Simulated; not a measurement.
# P6Pd6Sr3, PBE: a self-consistent calculation at fixed positions

Program: an electronic-structure code (development build), plane waves with its own PAW datasets. The cell is a slab in vacuum. It was generated, and needn't be a real material.

## Input

Lengths are in Å, energies in eV and positions fractional. Keys for the starting density, mixing and convergence are left out.

```yaml
crystal:
  lattice:
    - [5.771575, 0.0, 0.0]
    - [1.630098, -3.954696, 0.0]
    - [0.0, 0.0, 22.300699]
  atoms:
    - { symbol: P, position: [0.296815, 0.353033, 0.042039] }
    - { symbol: P, position: [0.627551, 0.14898, 0.220419] }
    - { symbol: P, position: [0.950982, 0.978585, 0.392536] }
    - { symbol: P, position: [0.927284, 0.521241, 0.084918] }
    - { symbol: P, position: [0.232662, 0.351453, 0.261265] }
    - { symbol: P, position: [0.558058, 0.177438, 0.433186] }
    - { symbol: Pd, position: [0.694883, 0.14301, 0.107473] }
    - { symbol: Pd, position: [0.021049, 0.959626, 0.283497] }
    - { symbol: Pd, position: [0.320772, 0.773734, 0.456318] }
    - { symbol: Pd, position: [0.537739, 0.736579, 0.025193] }
    - { symbol: Pd, position: [0.857519, 0.565966, 0.19674] }
    - { symbol: Pd, position: [0.164125, 0.348761, 0.372394] }
    - { symbol: Sr, position: [0.28907, 0.835901, 0.157173] }
    - { symbol: Sr, position: [0.590832, 0.651697, 0.328328] }
    - { symbol: Sr, position: [0.881769, 0.494953, 0.501707] }
kpoints:
  mp_grid: { grid: [4, 5, 1], shift: [0.0, 0.5, 0.0] }
magnetization:
  spin_polarized: false
scf:
  occupations: { method: fermi_dirac }
  lower_state_search: "off"
hamiltonian:
  pseudopotentials: { kind: paw }
  xc: pbe
basis:
  ecutwfc: 420
```

## Result

- Free energy: -57013.4548 eV per cell, -3800.8970 eV per atom (its zero depends on the PAW datasets)
- Energy extrapolated to zero smearing: -57013.3404 eV per cell
- Valence electrons: 168
- k-points at the start of the run: 11
- Spin: not polarised

Electrons near each atom are the smooth valence density's integral over a sphere (radii in Å: P 1.39, Pd 1.40, Sr 1.40). The spheres may overlap, only waves up to 11 Å⁻¹ are summed, and the values aren't ionic charges.

| Atom | Electrons |
|---|---|
| P 1 | 4.53 |
| P 2 | 4.74 |
| P 3 | 4.84 |
| P 4 | 4.70 |
| P 5 | 4.79 |
| P 6 | 4.66 |
| Pd 7 | 17.33 |
| Pd 8 | 17.48 |
| Pd 9 | 17.36 |
| Pd 10 | 17.20 |
| Pd 11 | 17.44 |
| Pd 12 | 17.48 |
| Sr 13 | 8.12 |
| Sr 14 | 8.13 |
| Sr 15 | 8.03 |

Long-wave Fourier components of the smooth valence density, as its integral over the cell times exp(-iG·r), in electrons:

| h k l | d, Å | Re | Im |
|---|---|---|---|
| 0 0 1 | 22.301 | -3.67 | -101 |
| 0 0 2 | 11.150 | 7.07 | 0.14 |
| 0 0 3 | 7.434 | -2.12 | -31.6 |
| 0 0 4 | 5.575 | 5.96 | -0.66 |
| 1 0 0 | 5.336 | 3.38 | 2.07 |
| 1 0 1 | 5.190 | -16.2 | 12.6 |
| 1 0 -1 | 5.190 | -23.0 | 43.3 |
| 1 0 2 | 4.813 | 0.95 | 3.40 |
| 1 0 -2 | 4.813 | -64.3 | -17.3 |
| 0 0 5 | 4.460 | -1.04 | -15.3 |
| 1 0 3 | 4.335 | -13.5 | 10.9 |
| 1 0 -3 | 4.335 | 2.13 | -35.5 |
| 1 1 0 | 3.986 | 0.79 | -18.5 |
| 0 1 0 | 3.955 | -4.57 | 16.1 |

This state isn't known to be the ground state.
